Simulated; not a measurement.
# Pt4Ge4, r2SCAN: a self-consistent calculation at fixed positions

Program: an electronic-structure code (development build), plane waves with its own PAW datasets. The cell is disordered. It was generated, and needn't be a real material.

## Input

Lengths are in Å, energies in eV and positions fractional. Keys for the starting density, mixing and convergence are left out.

```yaml
crystal:
  lattice:
    - [5.007786, -0.326419, 0.753158]
    - [-0.337535, 5.165652, 0.494529]
    - [0.263208, -0.58885, 5.219488]
  atoms:
    - { symbol: Pt, position: [0.920694, 0.991553, 0.876113] }
    - { symbol: Pt, position: [0.98172, 0.504765, 0.004577] }
    - { symbol: Pt, position: [0.10983, 0.750845, 0.427447] }
    - { symbol: Pt, position: [0.439504, 0.123606, 0.133223] }
    - { symbol: Ge, position: [0.760692, 0.339239, 0.4709] }
    - { symbol: Ge, position: [0.257283, 0.327319, 0.579827] }
    - { symbol: Ge, position: [0.518597, 0.561824, 0.885505] }
    - { symbol: Ge, position: [0.607361, 0.840423, 0.488935] }
kpoints:
  mp_grid: { grid: [4, 4, 4], shift: [0.5, 0.5, 0.5] }
magnetization:
  spin_polarized: false
scf:
  occupations: { method: fermi_dirac }
  lower_state_search: "off"
hamiltonian:
  pseudopotentials: { kind: paw }
  xc: r2scan
basis:
  ecutwfc: 500
```

## Result

- Free energy: -67357.5273 eV per cell, -8419.6909 eV per atom (its zero depends on the PAW datasets)
- Energy extrapolated to zero smearing: -67357.4778 eV per cell
- Valence electrons: 128
- k-points at the start of the run: 32
- Spin: not polarised

Electrons near each atom are the smooth valence density's integral over a sphere (radii in Å: Pt 1.40, Ge 1.40). The spheres may overlap, only waves up to 11 Å⁻¹ are summed, and the values aren't ionic charges.

| Atom | Electrons |
|---|---|
| Pt 1 | 16.98 |
| Pt 2 | 17.13 |
| Pt 3 | 17.16 |
| Pt 4 | 17.02 |
| Ge 5 | 13.13 |
| Ge 6 | 13.20 |
| Ge 7 | 13.14 |
| Ge 8 | 13.01 |

Long-wave Fourier components of the smooth valence density, as its integral over the cell times exp(-iG·r), in electrons:

| h k l | d, Å | Re | Im |
|---|---|---|---|
| 0 1 0 | 5.166 | -5.86 | -0.40 |
| 0 0 1 | 5.149 | -2.98 | 3.04 |
| 1 0 0 | 4.937 | 4.57 | 2.63 |
| 1 0 1 | 3.991 | -0.83 | 8.92 |
| 1 -1 0 | 3.788 | -2.75 | -5.11 |
| 0 1 1 | 3.653 | -1.53 | -11.1 |
| 0 1 -1 | 3.641 | -0.15 | 0.43 |
| 1 1 0 | 3.385 | -6.32 | 10.1 |
| 1 -1 1 | 3.302 | -13.3 | 22.9 |
| 1 0 -1 | 3.249 | 7.69 | -1.96 |
| 1 1 1 | 3.032 | 0.09 | 11.4 |
| 1 -1 -1 | 2.849 | 23.5 | -28.3 |
| 1 1 -1 | 2.661 | -3.25 | -11.3 |
| 0 2 0 | 2.583 | 3.15 | 8.19 |

This state isn't known to be the ground state.
